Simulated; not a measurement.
# C4B6Y, r2SCAN: a self-consistent calculation at fixed positions

Program: an electronic-structure code (development build), plane waves with its own PAW datasets. The system is an isolated atom, molecule or cluster in a periodic box.

## Input

Lengths are in Å, energies in eV and positions fractional. Keys for the starting density, mixing and convergence are left out.

```yaml
crystal:
  lattice:
    - [12.858596, 0.0, 0.0]
    - [0.0, 12.608479, 0.0]
    - [0.0, 0.0, 11.638903]
  atoms:
    - { symbol: C, position: [0.33596232, 0.516218981, 0.611564592], spin: 0.0909 }
    - { symbol: B, position: [0.3182209, 0.591690514, 0.504458408], spin: 0.0909 }
    - { symbol: C, position: [0.585961873, 0.607028444, 0.659799386], spin: 0.0909 }
    - { symbol: B, position: [0.583710193, 0.677885108, 0.550903224], spin: 0.0909 }
    - { symbol: C, position: [0.419831892, 0.322114892, 0.445491129], spin: 0.0909 }
    - { symbol: B, position: [0.366182147, 0.528341067, 0.363726549], spin: 0.0909 }
    - { symbol: B, position: [0.411461707, 0.391074533, 0.340200614], spin: 0.0909 }
    - { symbol: "Y", position: [0.508154639, 0.487649865, 0.520684782], spin: 0.0909 }
    - { symbol: C, position: [0.6817791, 0.410748072, 0.498957863], spin: 0.0909 }
    - { symbol: B, position: [0.622178199, 0.626035487, 0.41089165], spin: 0.0909 }
    - { symbol: B, position: [0.674314669, 0.480748302, 0.388098458], spin: 0.0909 }
kpoints:
  mp_grid: { grid: [1, 1, 1], shift: [0.0, 0.0, 0.0] }
magnetization:
  spin_polarized: true
scf:
  occupations: { method: gaussian, width: 0.1925 }
hamiltonian:
  pseudopotentials: { kind: paw }
  xc: r2scan
basis:
  ecutwfc: 500
```

## Result

- Free energy: -5776.1585 eV per cell, -525.1053 eV per atom (its zero depends on the PAW datasets)
- Energy extrapolated to zero smearing: -5776.1573 eV per cell
- Valence electrons: 45
- k-points at the start of the run: 1
- Spin: collinear
- Total spin moment of the cell: about 1.0 μB

Electrons near each atom are the smooth valence density's integral over a sphere (radii in Å: C 1.06, B 1.15, Y 1.40). The spheres may overlap, only waves up to 11 Å⁻¹ are summed, and the values aren't ionic charges. The spin moments are the program's own, from other spheres that don't overlap.

| Atom | Electrons | Spin moment, μB |
|---|---|---|
| C 1 | 3.40 | -0.10 |
| B 2 | 2.67 | 0.07 |
| C 3 | 3.46 | 0.35 |
| B 4 | 2.84 | 0.03 |
| C 5 | 3.48 | -0.04 |
| B 6 | 2.37 | 0.02 |
| B 7 | 2.89 | 0.02 |
| Y 8 | 8.95 | -0.03 |
| C 9 | 3.43 | 0.28 |
| B 10 | 2.38 | -0.31 |
| B 11 | 2.71 | 0.10 |

Long-wave Fourier components of the smooth valence density, as its integral over the cell times exp(-iG·r), in electrons:

| h k l | d, Å | Re | Im |
|---|---|---|---|
| 1 0 0 | 12.859 | -32.0 | 0.64 |
| 0 1 0 | 12.608 | -35.6 | 0.80 |
| 0 0 1 | 11.639 | -36.1 | -0.88 |
| 1 1 0 | 9.003 | 22.9 | -0.56 |
| 1 -1 0 | 9.003 | 27.2 | 0.32 |
| 1 0 1 | 8.629 | 24.9 | -0.85 |
| 1 0 -1 | 8.629 | 26.5 | -1.14 |
| 0 1 1 | 8.552 | 24.1 | 0.33 |
| 0 1 -1 | 8.552 | 32.9 | -0.25 |
| 1 1 1 | 7.121 | -15.6 | 1.02 |
| 1 1 -1 | 7.121 | -22.6 | -0.18 |
| 1 -1 1 | 7.121 | -25.0 | 0.68 |
| 1 -1 -1 | 7.121 | -17.4 | 0.87 |
| 2 0 0 | 6.429 | 7.41 | -0.68 |

This state isn't known to be the ground state.
